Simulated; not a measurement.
# O4BrNaBi2, PBE: a self-consistent calculation at fixed positions

Program: an electronic-structure code (development build), plane waves with its own PAW datasets. The cell is a known structure type with other elements put in, at an estimated volume. It was generated, and needn't be a real material.

## Input

Lengths are in Å, energies in eV and positions fractional. Keys for the starting density, mixing and convergence are left out.

```yaml
crystal:
  lattice:
    - [3.786713, 0.0, 0.0]
    - [0.0, 3.786713, 0.0]
    - [0.0, 0.0, 8.915174]
  atoms:
    - { symbol: O, position: [0.5, 0.0, 0.847] }
    - { symbol: O, position: [0.0, 0.5, 0.847] }
    - { symbol: O, position: [0.5, 0.0, 0.153] }
    - { symbol: O, position: [0.0, 0.5, 0.153] }
    - { symbol: Br, position: [0.0, 0.0, 0.5] }
    - { symbol: Na, position: [0.0, 0.0, 0.0] }
    - { symbol: Bi, position: [0.5, 0.5, 0.7265] }
    - { symbol: Bi, position: [0.5, 0.5, 0.2735] }
kpoints:
  mp_grid: { grid: [5, 5, 2], shift: [0.5, 0.5, 0.0] }
magnetization:
  spin_polarized: false
scf:
  occupations: { method: gaussian, width: 0.0661 }
  lower_state_search: "off"
hamiltonian:
  pseudopotentials: { kind: paw }
  xc: pbe
basis:
  ecutwfc: 420
```

## Result

- Free energy: -31329.2847 eV per cell, -3916.1606 eV per atom (its zero depends on the PAW datasets)
- Energy extrapolated to zero smearing: -31329.2756 eV per cell
- Valence electrons: 70
- k-points at the start of the run: 12
- Spin: not polarised

Electrons near each atom are the smooth valence density's integral over a sphere (radii in Å: O 0.95, Br 1.40, Na 1.40, Bi 1.40). The spheres may overlap, only waves up to 11 Å⁻¹ are summed, and the values aren't ionic charges.

| Atom | Electrons |
|---|---|
| O 1 | 5.57 |
| O 2 | 5.57 |
| O 3 | 5.57 |
| O 4 | 5.57 |
| Br 5 | 6.08 |
| Na 6 | 8.62 |
| Bi 7 | 12.83 |
| Bi 8 | 12.83 |

Long-wave Fourier components of the smooth valence density, as its integral over the cell times exp(-iG·r), in electrons:

| h k l | d, Å | Re | Im |
|---|---|---|---|
| 0 0 1 | 8.915 | 11.6 | 0.00 |
| 0 0 2 | 4.458 | -15.4 | 0.00 |
| 0 1 0 | 3.787 | -7.75 | 0.00 |
| 1 0 0 | 3.787 | -7.75 | 0.00 |
| 0 1 1 | 3.485 | 6.25 | 0.00 |
| 0 1 -1 | 3.485 | 6.25 | 0.00 |
| 1 0 1 | 3.485 | 6.25 | 0.00 |
| 1 0 -1 | 3.485 | 6.25 | 0.00 |
| 0 0 3 | 2.972 | -6.52 | 0.00 |
| 0 1 2 | 2.886 | 23.6 | 0.00 |
| 0 1 -2 | 2.886 | 23.6 | 0.00 |
| 1 0 2 | 2.886 | 23.6 | 0.00 |
| 1 0 -2 | 2.886 | 23.6 | 0.00 |
| 1 1 0 | 2.678 | 5.95 | 0.00 |

This state isn't known to be the ground state.
